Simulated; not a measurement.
# Cl3BiPb, PBE: a self-consistent calculation at fixed positions

Program: an electronic-structure code (development build), plane waves with its own PAW datasets. The cell is a known structure type with other elements put in, at an estimated volume. It was generated, and needn't be a real material.

## Input

Lengths are in Å, energies in eV and positions fractional. Keys for the starting density, mixing and convergence are left out.

```yaml
crystal:
  lattice:
    - [5.339988, 0.0, 0.0]
    - [0.0, 5.339988, 0.0]
    - [0.0, 0.0, 5.339988]
  atoms:
    - { symbol: Cl, position: [0.0, 0.5, 0.5] }
    - { symbol: Cl, position: [0.5, 0.0, 0.5] }
    - { symbol: Cl, position: [0.5, 0.5, 0.0] }
    - { symbol: Bi, position: [0.0, 0.0, 0.0] }
    - { symbol: Pb, position: [0.5, 0.5, 0.5] }
kpoints:
  mp_grid: { grid: [4, 4, 4], shift: [0.5, 0.5, 0.5] }
magnetization:
  spin_polarized: false
scf:
  occupations: { method: gaussian, width: 0.0633 }
  lower_state_search: "off"
hamiltonian:
  pseudopotentials: { kind: paw }
  xc: pbe
basis:
  ecutwfc: 420
```

## Result

- Free energy: -27542.8382 eV per cell, -5508.5676 eV per atom (its zero depends on the PAW datasets)
- Energy extrapolated to zero smearing: -27542.8290 eV per cell
- Valence electrons: 50
- k-points at the start of the run: 4
- Spin: not polarised

Electrons near each atom are the smooth valence density's integral over a sphere (radii in Å: Cl 1.28, Bi 1.40, Pb 1.40). The spheres may overlap, only waves up to 11 Å⁻¹ are summed, and the values aren't ionic charges.

| Atom | Electrons |
|---|---|
| Cl 1 | 6.21 |
| Cl 2 | 6.21 |
| Cl 3 | 6.21 |
| Bi 4 | 12.49 |
| Pb 5 | 12.02 |

Long-wave Fourier components of the smooth valence density, as its integral over the cell times exp(-iG·r), in electrons:

| h k l | d, Å | Re | Im |
|---|---|---|---|
| 0 0 1 | 5.340 | -4.99 | 0.00 |
| 0 1 0 | 5.340 | -4.99 | 0.00 |
| 1 0 0 | 5.340 | -4.99 | 0.00 |
| 0 1 1 | 3.776 | 14.0 | 0.00 |
| 0 1 -1 | 3.776 | 14.0 | 0.00 |
| 1 0 1 | 3.776 | 14.0 | 0.00 |
| 1 0 -1 | 3.776 | 14.0 | 0.00 |
| 1 1 0 | 3.776 | 14.0 | 0.00 |
| 1 -1 0 | 3.776 | 14.0 | 0.00 |
| 1 1 1 | 3.083 | 11.3 | 0.00 |
| 1 1 -1 | 3.083 | 11.3 | 0.00 |
| 1 -1 1 | 3.083 | 11.3 | 0.00 |
| 1 -1 -1 | 3.083 | 11.3 | 0.00 |
| 0 0 2 | 2.670 | 22.2 | 0.00 |

This state isn't known to be the ground state.
